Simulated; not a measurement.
# Br6Ta2, PBE: a self-consistent calculation at fixed positions

Program: an electronic-structure code (development build), plane waves with its own PAW datasets. The cell is a known structure type with other elements put in, then strained and with its atoms displaced. It was generated, and needn't be a real material.

## Input

Lengths are in Å, energies in eV and positions fractional. Keys for the starting density, mixing and convergence are left out.

```yaml
crystal:
  lattice:
    - [6.458072, -0.114495, -0.068049]
    - [-3.328192, 5.438876, 0.088788]
    - [-3.327328, 1.911749, 6.277241]
  atoms:
    - { symbol: Br, position: [0.699166, 0.879819, 0.268352] }
    - { symbol: Br, position: [0.133068, 0.547653, 0.25871] }
    - { symbol: Br, position: [0.43585, 0.289453, 0.254234] }
    - { symbol: Br, position: [0.279382, 0.085907, 0.75161] }
    - { symbol: Br, position: [0.890506, 0.397589, 0.765656] }
    - { symbol: Br, position: [0.549681, 0.748902, 0.756051] }
    - { symbol: Ta, position: [0.319182, 0.633789, 0.97357] }
    - { symbol: Ta, position: [0.672881, 0.331111, 0.985582] }
kpoints:
  mp_grid: { grid: [4, 4, 3], shift: [0.5, 0.5, 0.5] }
magnetization:
  spin_polarized: false
scf:
  occupations: { method: fermi_dirac }
  lower_state_search: "off"
hamiltonian:
  pseudopotentials: { kind: paw }
  xc: pbe
basis:
  ecutwfc: 420
```

## Result

- Free energy: -36566.5507 eV per cell, -4570.8188 eV per atom (its zero depends on the PAW datasets)
- Energy extrapolated to zero smearing: -36566.4336 eV per cell
- Valence electrons: 68
- k-points at the start of the run: 24
- Spin: not polarised

Electrons near each atom are the smooth valence density's integral over a sphere (radii in Å: Br 1.40, Ta 1.40). The spheres may overlap, only waves up to 11 Å⁻¹ are summed, and the values aren't ionic charges.

| Atom | Electrons |
|---|---|
| Br 1 | 6.15 |
| Br 2 | 6.18 |
| Br 3 | 6.22 |
| Br 4 | 6.23 |
| Br 5 | 6.35 |
| Br 6 | 6.32 |
| Ta 7 | 11.48 |
| Ta 8 | 11.19 |

Long-wave Fourier components of the smooth valence density, as its integral over the cell times exp(-iG·r), in electrons:

| h k l | d, Å | Re | Im |
|---|---|---|---|
| 0 0 1 | 6.223 | 21.1 | 2.62 |
| 1 -1 -1 | 5.427 | -12.7 | 4.06 |
| 1 0 0 | 5.220 | -13.6 | -1.46 |
| 0 1 0 | 5.142 | -13.6 | -1.77 |
| 1 -1 0 | 4.759 | -9.76 | 3.65 |
| 1 0 -1 | 4.721 | -7.99 | 0.04 |
| 0 1 1 | 4.700 | -11.1 | -0.63 |
| 1 -1 -2 | 3.642 | -4.40 | 0.59 |
| 1 0 1 | 3.532 | -6.50 | -0.35 |
| 0 1 -1 | 3.492 | -9.18 | -2.06 |
| 2 -1 -1 | 3.227 | 3.69 | -2.48 |
| 1 -2 -1 | 3.183 | 5.30 | -4.99 |
| 0 0 2 | 3.111 | -5.03 | 5.59 |
| 0 1 2 | 3.095 | -7.02 | -3.07 |

This state isn't known to be the ground state.
